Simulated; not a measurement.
# Li2Nb2O6, a composed functional: a self-consistent calculation at fixed positions

Program: an electronic-structure code (development build), plane waves with its own PAW datasets. The cell matches entry 2101182 of the Crystallography Open Database, at 0.998 times its volume per atom.

## Input

Lengths are in Å, energies in eV and positions fractional. Keys for the starting density, mixing and convergence are left out.

```yaml
crystal:
  lattice:
    - [2.63419076, 1.5208543, 4.61694659]
    - [-2.63419076, 1.5208543, 4.61694659]
    - [0.0, -3.04169861, 4.61694659]
  atoms:
    - { symbol: Li, position: [0.2762, 0.2762, 0.2762] }
    - { symbol: Li, position: [0.7762, 0.7762, 0.7762] }
    - { symbol: Nb, position: [0.0093, 0.0093, 0.0093] }
    - { symbol: Nb, position: [0.5093, 0.5093, 0.5093] }
    - { symbol: O, position: [0.1402, 0.3561, 0.7536] }
    - { symbol: O, position: [0.7536, 0.1402, 0.3561] }
    - { symbol: O, position: [0.3561, 0.7536, 0.1402] }
    - { symbol: O, position: [0.2536, 0.8561, 0.6402] }
    - { symbol: O, position: [0.8561, 0.6402, 0.2536] }
    - { symbol: O, position: [0.6402, 0.2536, 0.8561] }
kpoints:
  mp_grid: { grid: [4, 4, 4], shift: [0.5, 0.5, 0.5] }
magnetization:
  spin_polarized: false
scf:
  occupations: { method: fermi_dirac }
  lower_state_search: "off"
hamiltonian:
  pseudopotentials: { kind: paw }
  xc: { exchange: slater, correlation: pbe }
basis:
  ecutwfc: 420
```

## Result

- Free energy: -12486.8497 eV per cell, -1248.6850 eV per atom (its zero depends on the PAW datasets)
- Energy extrapolated to zero smearing: -12486.8497 eV per cell
- Valence electrons: 68
- k-points at the start of the run: 10
- Spin: not polarised

Electrons near each atom are the smooth valence density's integral over a sphere (radii in Å: Li 1.40, Nb 1.40, O 0.95). The spheres may overlap, only waves up to 11 Å⁻¹ are summed, and the values aren't ionic charges.

| Atom | Electrons |
|---|---|
| Li 1 | 2.93 |
| Li 2 | 2.93 |
| Nb 3 | 12.14 |
| Nb 4 | 12.14 |
| O 5 | 5.69 |
| O 6 | 5.69 |
| O 7 | 5.69 |
| O 8 | 5.69 |
| O 9 | 5.69 |
| O 10 | 5.69 |

Long-wave Fourier components of the smooth valence density, as its integral over the cell times exp(-iG·r), in electrons:

| h k l | d, Å | Re | Im |
|---|---|---|---|
| 0 1 1 | 3.810 | 17.9 | -1.02 |
| 1 0 1 | 3.810 | 17.9 | -1.02 |
| 1 1 0 | 3.810 | 17.9 | -1.02 |
| 1 1 2 | 2.758 | 9.74 | -5.36 |
| 1 2 1 | 2.758 | 9.74 | -5.36 |
| 2 1 1 | 2.758 | 9.74 | -5.36 |
| 0 1 -1 | 2.634 | 3.88 | 0.00 |
| 1 0 -1 | 2.634 | 3.88 | 0.00 |
| 1 -1 0 | 2.634 | 3.88 | 0.00 |
| 2 2 2 | 2.308 | -14.3 | -0.65 |
| 0 1 2 | 2.288 | 15.7 | 0.04 |
| 1 0 2 | 2.288 | -15.7 | -0.04 |
| 0 2 1 | 2.288 | -15.7 | -0.04 |
| 1 2 0 | 2.288 | 15.7 | 0.04 |

This state isn't known to be the ground state.
